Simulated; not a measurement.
# CoTiSb, PBE: a self-consistent calculation at fixed positions

Program: an electronic-structure code (development build), plane waves with its own PAW datasets. The cell is a known structure type with other elements put in, at an estimated volume. It was generated, and needn't be a real material.

## Input

Lengths are in Å, energies in eV and positions fractional. Keys for the starting density, mixing and convergence are left out.

```yaml
crystal:
  lattice:
    - [0.0, 2.936136, 2.936136]
    - [2.936136, 0.0, 2.936136]
    - [2.936136, 2.936136, 0.0]
  atoms:
    - { symbol: Co, position: [0.0, 0.0, 0.0] }
    - { symbol: Ti, position: [0.25, 0.25, 0.25] }
    - { symbol: Sb, position: [0.75, 0.75, 0.75] }
kpoints:
  mp_grid: { grid: [5, 5, 5], shift: [0.0, 0.0, 0.0] }
magnetization:
  spin_polarized: false
scf:
  occupations: { method: tetrahedron }
  lower_state_search: "off"
hamiltonian:
  pseudopotentials: { kind: paw }
  xc: pbe
basis:
  ecutwfc: 420
```

## Result

- Free energy: -14112.2679 eV per cell, -4704.0893 eV per atom (its zero depends on the PAW datasets)
- Valence electrons: 44
- k-points at the start of the run: 10
- Spin: not polarised

Electrons near each atom are the smooth valence density's integral over a sphere (radii in Å: Co 1.39, Ti 1.40, Sb 1.40). The spheres may overlap, only waves up to 11 Å⁻¹ are summed, and the values aren't ionic charges.

| Atom | Electrons |
|---|---|
| Co 1 | 17.23 |
| Ti 2 | 11.07 |
| Sb 3 | 13.50 |

Long-wave Fourier components of the smooth valence density, as its integral over the cell times exp(-iG·r), in electrons:

| h k l | d, Å | Re | Im |
|---|---|---|---|
| 0 0 1 | 3.390 | 13.4 | 1.79 |
| 0 1 0 | 3.390 | 13.4 | 1.79 |
| 1 0 0 | 3.390 | 13.4 | 1.79 |
| 1 1 1 | 3.390 | 13.4 | -1.79 |
| 0 1 1 | 2.936 | -3.35 | 0.00 |
| 1 0 1 | 2.936 | -3.35 | 0.00 |
| 1 1 0 | 2.936 | -3.35 | 0.00 |
| 0 1 -1 | 2.076 | 21.0 | 0.00 |
| 1 0 -1 | 2.076 | 21.0 | 0.00 |
| 1 1 2 | 2.076 | 21.0 | 0.00 |
| 1 2 1 | 2.076 | 21.0 | 0.00 |
| 1 -1 0 | 2.076 | 21.0 | 0.00 |
| 2 1 1 | 2.076 | 21.0 | 0.00 |
| 0 1 2 | 1.771 | 8.41 | -0.94 |

This state isn't known to be the ground state.
